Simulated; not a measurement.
# CeB6, r2SCAN: a self-consistent calculation at fixed positions

Program: an electronic-structure code (development build), plane waves with its own PAW datasets. The cell matches entry 2103133 of the Crystallography Open Database, at 1.005 times its volume per atom.

## Input

Lengths are in Å, energies in eV and positions fractional. Keys for the starting density, mixing and convergence are left out.

```yaml
crystal:
  lattice:
    - [4.14392009, 0.0, 0.0]
    - [0.0, 4.14392009, 0.0]
    - [0.0, 0.0, 4.14392009]
  atoms:
    - { symbol: Ce, position: [0.5, 0.5, 0.5] }
    - { symbol: B, position: [0.0, 0.0, 0.2984] }
    - { symbol: B, position: [0.0, 0.0, 0.7016] }
    - { symbol: B, position: [0.2984, 0.0, 0.0] }
    - { symbol: B, position: [0.7016, 0.0, 0.0] }
    - { symbol: B, position: [0.0, 0.2984, 0.0] }
    - { symbol: B, position: [0.0, 0.7016, 0.0] }
kpoints:
  mp_grid: { grid: [4, 4, 4], shift: [0.0, 0.0, 0.0] }
magnetization:
  spin_polarized: false
scf:
  occupations: { method: fermi_dirac }
  lower_state_search: standard
hamiltonian:
  pseudopotentials: { kind: paw }
  xc: r2scan
basis:
  ecutwfc: 500
```

## Result

- Free energy: -7532.9666 eV per cell, -1076.1381 eV per atom (its zero depends on the PAW datasets)
- Energy extrapolated to zero smearing: -7532.8771 eV per cell
- Valence electrons: 30
- k-points at the start of the run: 10
- Spin: not polarised

Electrons near each atom are the smooth valence density's integral over a sphere (radii in Å: Ce 1.40, B 1.15). The spheres may overlap, only waves up to 11 Å⁻¹ are summed, and the values aren't ionic charges.

| Atom | Electrons |
|---|---|
| Ce 1 | 9.25 |
| B 2 | 3.62 |
| B 3 | 3.62 |
| B 4 | 3.62 |
| B 5 | 3.62 |
| B 6 | 3.62 |
| B 7 | 3.62 |

Long-wave Fourier components of the smooth valence density, as its integral over the cell times exp(-iG·r), in electrons:

| h k l | d, Å | Re | Im |
|---|---|---|---|
| 0 1 1 | 2.930 | 5.41 | 0.00 |
| 0 1 -1 | 2.930 | 5.41 | 0.00 |
| 1 0 1 | 2.930 | 5.41 | 0.00 |
| 1 0 -1 | 2.930 | 5.41 | 0.00 |
| 1 1 0 | 2.930 | 5.41 | 0.00 |
| 1 -1 0 | 2.930 | 5.41 | 0.00 |
| 1 1 1 | 2.393 | -4.57 | 0.00 |
| 1 1 -1 | 2.393 | -4.57 | 0.00 |
| 1 -1 1 | 2.393 | -4.57 | 0.00 |
| 1 -1 -1 | 2.393 | -4.57 | 0.00 |
| 0 0 2 | 2.072 | 3.24 | 0.00 |
| 0 2 0 | 2.072 | 3.24 | 0.00 |
| 2 0 0 | 2.072 | 3.24 | 0.00 |
| 0 1 2 | 1.853 | -1.09 | 0.00 |

This state isn't known to be the ground state.
